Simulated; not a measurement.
# Sn8Ru2Li2, PBE: a self-consistent calculation at fixed positions

Program: an electronic-structure code (development build), plane waves with its own PAW datasets. The cell is strained, with displaced atoms. It was generated, and needn't be a real material.

## Input

Lengths are in Å, energies in eV and positions fractional. Keys for the starting density, mixing and convergence are left out.

```yaml
crystal:
  lattice:
    - [-0.001113, 6.564626, 0.075383]
    - [6.737446, -0.001113, -0.093983]
    - [3.447381, 3.218219, -5.605572]
  atoms:
    - { symbol: Sn, position: [0.687422, 0.493234, 0.301532] }
    - { symbol: Sn, position: [0.506059, 0.037886, 0.283214] }
    - { symbol: Sn, position: [0.037281, 0.201328, 0.26926] }
    - { symbol: Sn, position: [0.21568, 0.72513, 0.279874] }
    - { symbol: Sn, position: [0.777276, 0.300984, 0.719533] }
    - { symbol: Sn, position: [0.979582, 0.775155, 0.758001] }
    - { symbol: Sn, position: [0.45662, 0.969264, 0.766315] }
    - { symbol: Sn, position: [0.317648, 0.484978, 0.725422] }
    - { symbol: Ru, position: [0.254195, 0.252337, 0.489893] }
    - { symbol: Ru, position: [0.745508, 0.737443, 0.506655] }
    - { symbol: Li, position: [0.004589, 0.996184, 0.012434] }
    - { symbol: Li, position: [0.513194, 0.510089, 0.993994] }
kpoints:
  mp_grid: { grid: [3, 3, 3], shift: [0.0, 0.0, 0.5] }
magnetization:
  spin_polarized: false
scf:
  occupations: { method: fermi_dirac }
  lower_state_search: "off"
hamiltonian:
  pseudopotentials: { kind: paw }
  xc: pbe
basis:
  ecutwfc: 420
```

## Result

- Free energy: -60362.4930 eV per cell, -5030.2077 eV per atom (its zero depends on the PAW datasets)
- Energy extrapolated to zero smearing: -60362.4156 eV per cell
- Valence electrons: 150
- k-points at the start of the run: 14
- Spin: not polarised

Electrons near each atom are the smooth valence density's integral over a sphere (radii in Å: Sn 1.40, Ru 1.40, Li 1.40). The spheres may overlap, only waves up to 11 Å⁻¹ are summed, and the values aren't ionic charges.

| Atom | Electrons |
|---|---|
| Sn 1 | 12.35 |
| Sn 2 | 12.32 |
| Sn 3 | 12.28 |
| Sn 4 | 12.32 |
| Sn 5 | 12.32 |
| Sn 6 | 12.25 |
| Sn 7 | 12.30 |
| Sn 8 | 12.34 |
| Ru 9 | 15.20 |
| Ru 10 | 15.19 |
| Li 11 | 2.83 |
| Li 12 | 2.94 |

Long-wave Fourier components of the smooth valence density, as its integral over the cell times exp(-iG·r), in electrons:

| h k l | d, Å | Re | Im |
|---|---|---|---|
| 0 1 1 | 5.843 | 0.20 | -0.69 |
| 1 0 0 | 5.718 | -5.54 | -3.54 |
| 0 1 0 | 5.700 | -1.92 | -1.08 |
| 1 0 1 | 5.605 | -1.31 | -2.52 |
| 0 0 1 | 5.593 | -34.4 | 0.31 |
| 1 1 1 | 4.701 | 1.44 | 1.94 |
| 1 -1 0 | 4.700 | 5.20 | -8.13 |
| 1 -1 -1 | 3.664 | -16.5 | 2.54 |
| 1 1 2 | 3.605 | -18.6 | -4.54 |
| 1 1 0 | 3.593 | -10.7 | -3.35 |
| 1 -1 1 | 3.536 | -15.5 | 0.22 |
| 0 2 1 | 3.368 | -0.26 | 3.17 |
| 0 1 2 | 3.302 | -4.48 | 4.15 |
| 2 0 1 | 3.282 | -0.86 | 1.48 |

This state isn't known to be the ground state.
